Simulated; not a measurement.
# O2FeH4Br2, r2SCAN +U: a self-consistent calculation at fixed positions

Program: an electronic-structure code (development build), plane waves with its own PAW datasets. The cell is a known structure type with other elements put in, at an estimated volume. It was generated, and needn't be a real material.

## Input

Lengths are in Å, energies in eV and positions fractional. Keys for the starting density, mixing and convergence are left out.

```yaml
crystal:
  lattice:
    - [3.738401, 4.331388, 0.0]
    - [3.738401, -4.331388, 0.0]
    - [0.529523, 0.0, -3.674657]
  atoms:
    - { symbol: O, position: [0.2419, 0.7581, 0.0] }
    - { symbol: O, position: [0.7581, 0.2419, 0.0] }
    - { symbol: Fe, position: [0.0, 0.0, 0.0] }
    - { symbol: H, position: [0.3866, 0.7704, 0.8558] }
    - { symbol: H, position: [0.2296, 0.6134, 0.1442] }
    - { symbol: H, position: [0.6134, 0.2296, 0.1442] }
    - { symbol: H, position: [0.7704, 0.3866, 0.8558] }
    - { symbol: Br, position: [0.2381, 0.2381, 0.4396] }
    - { symbol: Br, position: [0.7619, 0.7619, 0.5604] }
kpoints:
  mp_grid: { grid: [3, 3, 5], shift: [0.5, 0.5, 0.0] }
magnetization:
  spin_polarized: false
scf:
  occupations: { method: fermi_dirac }
  lower_state_search: "off"
hamiltonian:
  pseudopotentials: { kind: paw }
  xc: r2scan
  hubbard:
    projectors: all-electron-ortho-atomic
    sites: [{ species: Fe, l: d, u_eff: 2.83 }]
basis:
  ecutwfc: 500
```

## Result

- Free energy: -11273.2479 eV per cell, -1252.5831 eV per atom (its zero depends on the PAW datasets)
- Energy extrapolated to zero smearing: -11273.2479 eV per cell
- Valence electrons: 46
- k-points at the start of the run: 16
- Spin: not polarised

Electrons near each atom are the smooth valence density's integral over a sphere (radii in Å: O 0.95, Fe 1.40, H 0.66, Br 1.40). The spheres may overlap, only waves up to 11 Å⁻¹ are summed, and the values aren't ionic charges.

| Atom | Electrons |
|---|---|
| O 1 | 6.10 |
| O 2 | 6.10 |
| Fe 3 | 15.34 |
| H 4 | 1.14 |
| H 5 | 1.14 |
| H 6 | 1.14 |
| H 7 | 1.14 |
| Br 8 | 6.16 |
| Br 9 | 6.16 |

Eigenvalues of the Hubbard occupation matrices (for one spin):

- Fe 3 3d: 0.13 0.17 0.99 0.99 1.00

Long-wave Fourier components of the smooth valence density, as its integral over the cell times exp(-iG·r), in electrons:

| h k l | d, Å | Re | Im |
|---|---|---|---|
| 0 1 0 | 5.627 | 14.7 | 0.00 |
| 1 0 0 | 5.627 | 14.7 | 0.00 |
| 1 -1 0 | 4.331 | 9.86 | 0.00 |
| 1 1 0 | 3.700 | 16.1 | 0.00 |
| 0 0 1 | 3.675 | 16.7 | 0.00 |
| 0 1 1 | 3.242 | 8.70 | 0.00 |
| 1 0 1 | 3.242 | 8.70 | 0.00 |
| 0 1 -1 | 2.934 | 13.2 | 0.00 |
| 1 0 -1 | 2.934 | 13.2 | 0.00 |
| 1 1 1 | 2.816 | 25.7 | 0.00 |
| 0 2 0 | 2.813 | -3.50 | 0.00 |
| 2 0 0 | 2.813 | -3.50 | 0.00 |
| 1 -1 1 | 2.802 | -3.23 | 0.00 |
| 1 -1 -1 | 2.802 | -3.23 | 0.00 |

This state isn't known to be the ground state.
